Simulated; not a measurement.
# Nb2H4, r2SCAN: a self-consistent calculation at fixed positions

Program: an electronic-structure code (development build), plane waves with its own PAW datasets. The cell is strained, with displaced atoms. It was generated, and needn't be a real material.

## Input

Lengths are in Å, energies in eV and positions fractional. Keys for the starting density, mixing and convergence are left out.

```yaml
crystal:
  lattice:
    - [-2.350918, 4.614763, 2.328862]
    - [2.300989, -0.003114, 2.28516]
    - [2.314675, 2.29766, -0.016799]
  atoms:
    - { symbol: Nb, position: [0.999108, 0.01227, 0.989674] }
    - { symbol: Nb, position: [0.5054, 0.505611, 0.953526] }
    - { symbol: H, position: [0.112249, 0.373864, 0.29723] }
    - { symbol: H, position: [0.631011, 0.888589, 0.275304] }
    - { symbol: H, position: [0.381467, 0.100315, 0.760496] }
    - { symbol: H, position: [0.863542, 0.605777, 0.767947] }
kpoints:
  mp_grid: { grid: [4, 6, 7], shift: [0.0, 0.0, 0.5] }
magnetization:
  spin_polarized: false
scf:
  occupations: { method: fermi_dirac }
  lower_state_search: "off"
hamiltonian:
  pseudopotentials: { kind: paw }
  xc: r2scan
basis:
  ecutwfc: 500
```

## Result

- Free energy: -9192.3774 eV per cell, -1532.0629 eV per atom (its zero depends on the PAW datasets)
- Energy extrapolated to zero smearing: -9192.3432 eV per cell
- Valence electrons: 30
- k-points at the start of the run: 86
- Spin: not polarised

Electrons near each atom are the smooth valence density's integral over a sphere (radii in Å: Nb 1.40, H 0.66). The spheres may overlap, only waves up to 11 Å⁻¹ are summed, and the values aren't ionic charges.

| Atom | Electrons |
|---|---|
| Nb 1 | 11.42 |
| Nb 2 | 11.45 |
| H 3 | 0.75 |
| H 4 | 0.77 |
| H 5 | 0.75 |
| H 6 | 0.75 |

Long-wave Fourier components of the smooth valence density, as its integral over the cell times exp(-iG·r), in electrons:

| h k l | d, Å | Re | Im |
|---|---|---|---|
| 1 0 0 | 5.375 | 0.00 | 0.56 |
| 1 0 1 | 2.779 | 0.15 | -1.17 |
| 0 1 1 | 2.779 | 0.20 | -1.63 |
| 0 1 0 | 2.768 | 0.04 | -0.28 |
| 2 0 0 | 2.688 | 11.8 | -0.35 |
| 0 0 1 | 2.675 | 11.3 | 2.14 |
| 1 -1 0 | 2.654 | 11.3 | 0.51 |
| 1 1 1 | 2.649 | 11.8 | 1.23 |
| 1 -1 -1 | 2.320 | 7.29 | -1.59 |
| 1 1 0 | 2.304 | 7.34 | -0.83 |
| 2 0 1 | 2.303 | 7.24 | 1.71 |
| 1 0 -1 | 2.136 | 0.14 | 1.21 |
| 2 -1 0 | 2.119 | 0.03 | 0.63 |
| 2 1 1 | 2.110 | 0.06 | -0.59 |

This state isn't known to be the ground state.
